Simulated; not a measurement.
# O7Zn2V2, r2SCAN: a self-consistent calculation at fixed positions

Program: an electronic-structure code (development build), plane waves with its own PAW datasets. The cell is strained, with displaced atoms. It was generated, and needn't be a real material.

## Input

Lengths are in Å, energies in eV and positions fractional. Keys for the starting density, mixing and convergence are left out.

```yaml
crystal:
  lattice:
    - [3.58923748, 4.35326411, 0.01380874]
    - [3.53937585, -4.31230614, 0.03095223]
    - [1.59166347, 0.01902989, -4.87802344]
  atoms:
    - { symbol: O, position: [0.41496114, 0.42606836, 0.80546843] }
    - { symbol: O, position: [0.6048865, 0.59247909, 0.19740704] }
    - { symbol: O, position: [0.36388308, 0.07313372, 0.27674849] }
    - { symbol: O, position: [0.9601772, 0.62374671, 0.69697235] }
    - { symbol: O, position: [0.61499911, 0.95668995, 0.72028205] }
    - { symbol: O, position: [0.04514282, 0.36499894, 0.28934674] }
    - { symbol: Zn, position: [0.31530472, 0.66811716, 0.49267772] }
    - { symbol: Zn, position: [0.69810017, 0.3205628, 0.4964706] }
    - { symbol: V, position: [0.22634095, 0.21685719, 0.09461024], spin: 2.0 }
    - { symbol: V, position: [0.76852364, 0.77468612, 0.91539813], spin: 2.0 }
    - { symbol: O, position: [0.97999361, 0.99532035, 0.00227541] }
kpoints:
  mp_grid: { grid: [4, 4, 4], shift: [0.0, 0.0, 0.0] }
magnetization:
  spin_polarized: true
scf:
  occupations: { method: fermi_dirac, width: 0.0242 }
hamiltonian:
  pseudopotentials: { kind: paw }
  xc: r2scan
basis:
  ecutwfc: 500
```

## Result

- Free energy: -16469.8615 eV per cell, -1497.2601 eV per atom (its zero depends on the PAW datasets)
- Energy extrapolated to zero smearing: -16469.8615 eV per cell
- Valence electrons: 92
- k-points at the start of the run: 36
- Spin: collinear, with every site's spin moment under 0.01 μB

Electrons near each atom are the smooth valence density's integral over a sphere (radii in Å: O 0.95, Zn 1.40, V 1.40). The spheres may overlap, only waves up to 11 Å⁻¹ are summed, and the values aren't ionic charges.

| Atom | Electrons |
|---|---|
| O 1 | 5.74 |
| O 2 | 5.87 |
| O 3 | 5.89 |
| O 4 | 5.65 |
| O 5 | 5.68 |
| O 6 | 5.73 |
| Zn 7 | 11.01 |
| Zn 8 | 11.12 |
| V 9 | 14.98 |
| V 10 | 14.63 |
| O 11 | 5.76 |

Long-wave Fourier components of the smooth valence density, as the integral over the cell of the density times exp(-iG·r), in electrons:

| h k l | d, Å | Re | Im |
|---|---|---|---|
| 1 0 0 | 5.370 | -5.18 | 0.97 |
| 0 1 0 | 5.320 | -6.97 | -0.75 |
| 0 0 1 | 4.888 | 1.54 | -1.34 |
| 1 -1 0 | 4.332 | 13.6 | 0.88 |
| 1 0 1 | 4.152 | -5.17 | -0.23 |
| 0 1 1 | 4.115 | -1.78 | 0.64 |
| 1 1 0 | 3.395 | -7.28 | -0.41 |
| 1 1 1 | 3.298 | -40.7 | 0.81 |
| 1 -1 1 | 3.249 | 34.2 | -2.19 |
| 1 0 -1 | 3.244 | 21.9 | 1.57 |
| 0 1 -1 | 3.239 | 27.0 | 0.96 |
| 1 -1 -1 | 3.236 | 36.8 | 1.66 |
| 2 0 0 | 2.685 | -12.0 | 0.92 |
| 2 -1 0 | 2.667 | 8.66 | -0.97 |

This state isn't known to be the ground state.
